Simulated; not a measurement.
# Mo10Ge6, PBE: a self-consistent calculation at fixed positions

Program: an electronic-structure code (development build), plane waves with its own PAW datasets. The cell is a slab in vacuum. It was generated, and needn't be a real material.

## Input

Lengths are in Å, energies in eV and positions fractional. Keys for the starting density, mixing and convergence are left out.

```yaml
crystal:
  lattice:
    - [6.325925, 0.0, 0.0]
    - [3.361291, 10.952627, 0.0]
    - [0.0, 0.0, 11.939282]
  atoms:
    - { symbol: Mo, position: [0.82034, 0.417415, 0.253896] }
    - { symbol: Mo, position: [0.452808, 0.153658, 0.057453] }
    - { symbol: Mo, position: [0.104047, 0.141438, 0.272462] }
    - { symbol: Mo, position: [0.405125, 0.912445, 0.116816] }
    - { symbol: Mo, position: [0.827866, 0.011608, 0.178487] }
    - { symbol: Mo, position: [0.793339, 0.74237, 0.02889] }
    - { symbol: Mo, position: [0.425652, 0.393293, 0.068462] }
    - { symbol: Mo, position: [0.540849, 0.646112, 0.195947] }
    - { symbol: Mo, position: [0.061562, 0.557566, 0.150692] }
    - { symbol: Mo, position: [0.977771, 0.319632, 0.016052] }
    - { symbol: Ge, position: [0.114021, 0.768116, 0.161402] }
    - { symbol: Ge, position: [0.715924, 0.538724, 0.006165] }
    - { symbol: Ge, position: [0.19187, 0.326759, 0.191128] }
    - { symbol: Ge, position: [0.063043, 0.106169, 0.059444] }
    - { symbol: Ge, position: [0.388743, 0.438932, 0.259102] }
    - { symbol: Ge, position: [0.814535, 0.209836, 0.137885] }
kpoints:
  mp_grid: { grid: [3, 2, 1], shift: [0.0, 0.0, 0.0] }
magnetization:
  spin_polarized: false
scf:
  occupations: { method: fermi_dirac }
  lower_state_search: "off"
hamiltonian:
  pseudopotentials: { kind: paw }
  xc: pbe
basis:
  ecutwfc: 420
```

## Result

- Free energy: -75301.3973 eV per cell, -4706.3373 eV per atom (its zero depends on the PAW datasets)
- Energy extrapolated to zero smearing: -75300.9503 eV per cell
- Valence electrons: 224
- k-points at the start of the run: 4
- Spin: not polarised

Electrons near each atom are the smooth valence density's integral over a sphere (radii in Å: Mo 1.40, Ge 1.40). The spheres may overlap, only waves up to 11 Å⁻¹ are summed, and the values aren't ionic charges.

| Atom | Electrons |
|---|---|
| Mo 1 | 12.54 |
| Mo 2 | 12.44 |
| Mo 3 | 12.57 |
| Mo 4 | 12.25 |
| Mo 5 | 12.55 |
| Mo 6 | 12.45 |
| Mo 7 | 12.74 |
| Mo 8 | 12.34 |
| Mo 9 | 12.72 |
| Mo 10 | 12.75 |
| Ge 11 | 12.97 |
| Ge 12 | 13.00 |
| Ge 13 | 13.92 |
| Ge 14 | 13.97 |
| Ge 15 | 13.45 |
| Ge 16 | 14.35 |

Long-wave Fourier components of the smooth valence density, as its integral over the cell times exp(-iG·r), in electrons:

| h k l | d, Å | Re | Im |
|---|---|---|---|
| 0 0 1 | 11.939 | 124 | -139 |
| 0 1 0 | 10.953 | -24.7 | -35.4 |
| 0 1 1 | 8.071 | -29.1 | 0.79 |
| 0 1 -1 | 8.071 | 15.6 | -28.1 |
| 1 1 0 | 6.106 | 0.06 | -22.3 |
| 1 0 0 | 6.048 | 20.9 | 1.01 |
| 0 0 2 | 5.970 | -10.7 | -99.8 |
| 0 2 0 | 5.476 | -1.59 | -5.55 |
| 1 1 1 | 5.436 | -14.5 | -23.0 |
| 1 1 -1 | 5.436 | -4.62 | -1.63 |
| 1 0 1 | 5.395 | -2.28 | -4.25 |
| 1 0 -1 | 5.395 | 20.9 | 24.7 |
| 0 1 2 | 5.242 | 4.22 | -3.78 |
| 0 1 -2 | 5.242 | 13.6 | 8.68 |

This state isn't known to be the ground state.
